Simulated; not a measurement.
# LuS, a composed functional: a self-consistent calculation at fixed positions

Program: an electronic-structure code (development build), plane waves with its own PAW datasets. The cell is a known structure type with other elements put in, then strained and with its atoms displaced. It was generated, and needn't be a real material.

## Input

Lengths are in Å, energies in eV and positions fractional. Keys for the starting density, mixing and convergence are left out.

```yaml
crystal:
  lattice:
    - [0.112632, 2.630722, 2.766611]
    - [2.529633, 0.096779, 2.782465]
    - [2.636605, 2.753547, -0.010193]
  atoms:
    - { symbol: Lu, position: [0.996761, 0.005173, 0.976937] }
    - { symbol: S, position: [0.490744, 0.522806, 0.531767] }
kpoints:
  mp_grid: { grid: [6, 6, 6], shift: [0.0, 0.0, 0.0] }
magnetization:
  spin_polarized: false
scf:
  occupations: { method: fermi_dirac }
  lower_state_search: "off"
hamiltonian:
  pseudopotentials: { kind: paw }
  xc: { exchange: { rpw86: 0.51, rpbe: 0.49 }, correlation: pbe }
basis:
  ecutwfc: 420
```

## Result

- Free energy: -15688.1811 eV per cell, -7844.0905 eV per atom (its zero depends on the PAW datasets)
- Energy extrapolated to zero smearing: -15688.1686 eV per cell
- Valence electrons: 31
- k-points at the start of the run: 112
- Spin: not polarised

Electrons near each atom are the smooth valence density's integral over a sphere (radii in Å: Lu 1.40, S 1.32). The spheres may overlap, only waves up to 11 Å⁻¹ are summed, and the values aren't ionic charges.

| Atom | Electrons |
|---|---|
| Lu 1 | 23.19 |
| S 2 | 5.72 |

Long-wave Fourier components of the smooth valence density, as the integral over the cell of the density times exp(-iG·r), in electrons:

| h k l | d, Å | Re | Im |
|---|---|---|---|
| 0 0 1 | 3.149 | 14.7 | 3.17 |
| 1 1 1 | 3.135 | 14.7 | 3.19 |
| 0 1 0 | 2.972 | 14.5 | -0.17 |
| 1 0 0 | 2.950 | 14.4 | 0.19 |
| 1 1 0 | 2.780 | 18.8 | -0.40 |
| 1 0 1 | 2.636 | 17.7 | 2.32 |
| 0 1 1 | 2.520 | 16.9 | 1.09 |
| 0 1 -1 | 1.922 | 12.5 | -2.07 |
| 1 1 2 | 1.904 | 12.0 | 2.91 |
| 2 1 1 | 1.904 | 12.4 | 1.65 |
| 1 2 1 | 1.869 | 12.1 | 0.90 |
| 1 0 -1 | 1.864 | 12.0 | -1.27 |
| 1 -1 0 | 1.749 | 11.0 | 0.65 |
| 1 1 -1 | 1.669 | 9.79 | -1.64 |

This state isn't known to be the ground state.
